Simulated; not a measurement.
# Eu4Si2S8, a composed functional: a self-consistent calculation at fixed positions

Program: an electronic-structure code (development build), plane waves with its own PAW datasets. The cell is a slab in vacuum. It was generated, and needn't be a real material.

## Input

Lengths are in Å, energies in eV and positions fractional. Keys for the starting density, mixing and convergence are left out.

```yaml
crystal:
  lattice:
    - [8.798797, 0.0, 0.0]
    - [0.247419, 6.65094, 0.0]
    - [0.0, 0.0, 21.0093637]
  atoms:
    - { symbol: Eu, position: [0.757065, 0.287165, 0.59541849] }
    - { symbol: Eu, position: [0.867151, 0.743031, 0.40458151] }
    - { symbol: Eu, position: [0.464607, 0.213054, 0.44713968] }
    - { symbol: Eu, position: [0.176086, 0.751544, 0.5489316] }
    - { symbol: Si, position: [0.045201, 0.267096, 0.48500043] }
    - { symbol: Si, position: [0.572047, 0.789169, 0.5198101] }
    - { symbol: S, position: [0.794459, 0.268912, 0.45726553] }
    - { symbol: S, position: [0.820658, 0.763239, 0.54702485] }
    - { symbol: S, position: [0.095786, 0.300609, 0.5818366] }
    - { symbol: S, position: [0.531099, 0.765035, 0.42467193] }
    - { symbol: S, position: [0.154798, 0.971732, 0.43092212] }
    - { symbol: S, position: [0.470145, 0.525936, 0.56576985] }
    - { symbol: S, position: [0.445717, 0.016205, 0.56260356] }
    - { symbol: S, position: [0.168022, 0.489217, 0.43845699] }
kpoints:
  mp_grid: { grid: [2, 3, 1], shift: [0.0, 0.5, 0.0] }
magnetization:
  spin_polarized: false
scf:
  occupations: { method: fermi_dirac }
  lower_state_search: "off"
hamiltonian:
  pseudopotentials: { kind: paw }
  xc:
    exchange: { pbe: { weight: 1.0, kappa: 0.481, mu: 0.227 } }
    correlation: pbesol
efield:
  axis: 3
  dipole_correction: true
basis:
  ecutwfc: 420
```

## Result

- Free energy: -43569.4431 eV per cell, -3112.1031 eV per atom (its zero depends on the PAW datasets)
- Energy extrapolated to zero smearing: -43567.5599 eV per cell
- Valence electrons: 124
- k-points at the start of the run: 4
- Spin: not polarised

Electrons near each atom are the smooth valence density's integral over a sphere (radii in Å: Eu 1.40, Si 1.40, S 1.32). The spheres may overlap, only waves up to 11 Å⁻¹ are summed, and the values aren't ionic charges.

| Atom | Electrons |
|---|---|
| Eu 1 | 14.72 |
| Eu 2 | 14.71 |
| Eu 3 | 14.73 |
| Eu 4 | 14.72 |
| Si 5 | 3.77 |
| Si 6 | 4.14 |
| S 7 | 5.32 |
| S 8 | 5.31 |
| S 9 | 5.38 |
| S 10 | 5.45 |
| S 11 | 5.25 |
| S 12 | 5.36 |
| S 13 | 5.49 |
| S 14 | 5.43 |

Long-wave Fourier components of the smooth valence density, as its integral over the cell times exp(-iG·r), in electrons:

| h k l | d, Å | Re | Im |
|---|---|---|---|
| 0 0 1 | 21.009 | -111 | 0.02 |
| 0 0 2 | 10.505 | 75.7 | 0.01 |
| 1 0 0 | 8.793 | 1.28 | 5.98 |
| 1 0 1 | 8.111 | -0.22 | -3.82 |
| 1 0 -1 | 8.111 | -0.01 | -2.40 |
| 0 0 3 | 7.003 | -31.5 | -0.09 |
| 1 0 2 | 6.742 | -2.98 | -3.73 |
| 1 0 -2 | 6.742 | -2.40 | -4.20 |
| 0 1 0 | 6.651 | -1.45 | 1.88 |
| 0 1 1 | 6.341 | 9.22 | -5.30 |
| 0 1 -1 | 6.341 | -7.53 | 1.70 |
| 0 1 2 | 5.619 | -10.2 | 7.32 |
| 0 1 -2 | 5.619 | 11.6 | -4.15 |
| 1 0 3 | 5.478 | 6.90 | 13.5 |

This state isn't known to be the ground state.
